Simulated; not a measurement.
# Sn2Se2Ir3, PBE +U: a self-consistent calculation at fixed positions

Program: an electronic-structure code (development build), plane waves with its own PAW datasets. The cell is a known structure type with other elements put in, at an estimated volume. It was generated, and needn't be a real material.

## Input

Lengths are in Å, energies in eV and positions fractional. Keys for the starting density, mixing and convergence are left out.

```yaml
crystal:
  lattice:
    - [5.64189, 0.0, 0.0]
    - [2.762762, 4.919156, 0.0]
    - [2.762762, 1.617011, 4.645789]
  atoms:
    - { symbol: Sn, position: [0.5, 0.5, 0.5] }
    - { symbol: Se, position: [0.215, 0.215, 0.215] }
    - { symbol: Se, position: [0.785, 0.785, 0.785] }
    - { symbol: Sn, position: [0.0, 0.0, 0.0] }
    - { symbol: Ir, position: [0.0, 0.5, 0.5] }
    - { symbol: Ir, position: [0.5, 0.0, 0.5] }
    - { symbol: Ir, position: [0.5, 0.5, 0.0] }
kpoints:
  mp_grid: { grid: [4, 4, 4], shift: [0.0, 0.0, 0.0] }
magnetization:
  spin_polarized: false
scf:
  occupations: { method: fermi_dirac, width: 0.0434 }
hamiltonian:
  pseudopotentials: { kind: paw }
  xc: pbe
  hubbard:
    projectors: all-electron-ortho-atomic
    sites:
      - { species: Ir, l: d, u_eff: 1.86 }
      - { species: Se, l: p, u_eff: 0.0 }
    v: [{ species: [Ir, Se], l: [d, p], v: 0.72, r_cut: 2.777 }]
basis:
  ecutwfc: 420
```

## Result

- Free energy: -58789.3472 eV per cell, -8398.4782 eV per atom (its zero depends on the PAW datasets)
- Energy extrapolated to zero smearing: -58789.3397 eV per cell
- Valence electrons: 111
- k-points at the start of the run: 13
- Spin: not polarised

Electrons near each atom are the smooth valence density's integral over a sphere (radii in Å: Sn 1.40, Se 1.40, Ir 1.40). The spheres may overlap, only waves up to 11 Å⁻¹ are summed, and the values aren't ionic charges.

| Atom | Electrons |
|---|---|
| Sn 1 | 12.23 |
| Se 2 | 15.65 |
| Se 3 | 15.65 |
| Sn 4 | 12.23 |
| Ir 5 | 16.33 |
| Ir 6 | 16.33 |
| Ir 7 | 16.33 |

Long-wave Fourier components of the smooth valence density, as its integral over the cell times exp(-iG·r), in electrons:

| h k l | d, Å | Re | Im |
|---|---|---|---|
| 1 0 0 | 4.646 | -7.66 | 0.00 |
| 0 0 1 | 4.646 | -7.66 | 0.00 |
| 0 1 0 | 4.646 | -7.66 | 0.00 |
| 1 1 1 | 4.583 | 23.9 | 0.00 |
| 0 1 1 | 4.010 | -15.3 | 0.00 |
| 1 0 1 | 4.010 | -15.3 | 0.00 |
| 1 1 0 | 4.010 | -15.3 | 0.00 |
| 1 0 -1 | 2.850 | 26.9 | 0.00 |
| 0 1 -1 | 2.850 | 26.9 | 0.00 |
| 1 -1 0 | 2.850 | 26.9 | 0.00 |
| 2 1 1 | 2.821 | 19.2 | 0.00 |
| 1 1 2 | 2.821 | 19.2 | 0.00 |
| 1 2 1 | 2.821 | 19.2 | 0.00 |
| 1 1 -1 | 2.429 | 27.5 | 0.00 |

This state isn't known to be the ground state.
